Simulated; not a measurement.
# Mg7BIn8, PBE: a self-consistent calculation at fixed positions

Program: an electronic-structure code (development build), plane waves with its own PAW datasets. The cell is a crystal's, with a point defect. It was generated, and needn't be a real material.

## Input

Lengths are in Å, energies in eV and positions fractional. Keys for the starting density, mixing and convergence are left out.

```yaml
crystal:
  lattice:
    - [4.518394, 4.546677, -4.417957]
    - [-0.061393, 4.646401, 4.457929]
    - [4.615255, -4.656502, 4.40444]
  atoms:
    - { symbol: Mg, position: [0.021048, 0.50484, 0.011194] }
    - { symbol: Mg, position: [0.466427, 0.474393, 0.467774] }
    - { symbol: B, position: [0.24397, 0.997184, 0.789855] }
    - { symbol: Mg, position: [0.78996, 0.992512, 0.210303] }
    - { symbol: Mg, position: [0.178395, 0.280702, 0.356315] }
    - { symbol: Mg, position: [0.594485, 0.234219, 0.873005] }
    - { symbol: Mg, position: [0.362145, 0.71412, 0.100726] }
    - { symbol: Mg, position: [0.858028, 0.762416, 0.667304] }
    - { symbol: In, position: [0.021376, 0.009018, 0.016633] }
    - { symbol: In, position: [0.486188, 0.946866, 0.480557] }
    - { symbol: In, position: [0.216246, 0.53619, 0.782035] }
    - { symbol: In, position: [0.734445, 0.60717, 0.215071] }
    - { symbol: In, position: [0.118478, 0.794756, 0.388116] }
    - { symbol: In, position: [0.61944, 0.837723, 0.89193] }
    - { symbol: In, position: [0.373394, 0.237358, 0.124675] }
    - { symbol: In, position: [0.816482, 0.281153, 0.590309] }
kpoints:
  mp_grid: { grid: [3, 3, 3], shift: [0.0, 0.0, 0.0] }
magnetization:
  spin_polarized: false
scf:
  occupations: { method: fermi_dirac }
  lower_state_search: "off"
hamiltonian:
  pseudopotentials: { kind: paw }
  xc: pbe
basis:
  ecutwfc: 420
```

## Result

- Free energy: -58399.5528 eV per cell, -3649.9720 eV per atom (its zero depends on the PAW datasets)
- Energy extrapolated to zero smearing: -58399.4252 eV per cell
- Valence electrons: 177
- k-points at the start of the run: 14
- Spin: not polarised

Electrons near each atom are the smooth valence density's integral over a sphere (radii in Å: Mg 1.40, B 1.15, In 1.40). The spheres may overlap, only waves up to 11 Å⁻¹ are summed, and the values aren't ionic charges.

| Atom | Electrons |
|---|---|
| Mg 1 | 8.93 |
| Mg 2 | 8.96 |
| B 3 | 2.08 |
| Mg 4 | 9.13 |
| Mg 5 | 8.96 |
| Mg 6 | 8.88 |
| Mg 7 | 9.01 |
| Mg 8 | 8.83 |
| In 9 | 11.53 |
| In 10 | 11.46 |
| In 11 | 11.47 |
| In 12 | 11.53 |
| In 13 | 11.45 |
| In 14 | 11.60 |
| In 15 | 11.51 |
| In 16 | 11.37 |

Long-wave Fourier components of the smooth valence density, as its integral over the cell times exp(-iG·r), in electrons:

| h k l | d, Å | Re | Im |
|---|---|---|---|
| 0 0 1 | 7.473 | 10.2 | -11.8 |
| 1 0 0 | 7.371 | -3.44 | 0.14 |
| 0 1 0 | 6.433 | 1.37 | 10.1 |
| 1 0 -1 | 6.368 | 12.4 | -1.26 |
| 0 1 -1 | 4.974 | 2.66 | 6.46 |
| 1 1 0 | 4.869 | -6.81 | 16.5 |
| 1 -1 0 | 4.825 | 3.11 | 6.76 |
| 0 1 1 | 4.782 | 3.78 | -2.56 |
| 1 1 -1 | 4.623 | 2.10 | 5.33 |
| 1 0 1 | 4.566 | -5.61 | -0.83 |
| 1 -1 -1 | 4.434 | 14.4 | 26.2 |
| 1 0 -2 | 3.871 | -20.9 | -1.69 |
| 2 0 -1 | 3.829 | -2.74 | -11.1 |
| 1 -1 1 | 3.756 | -1.01 | -12.3 |

This state isn't known to be the ground state.
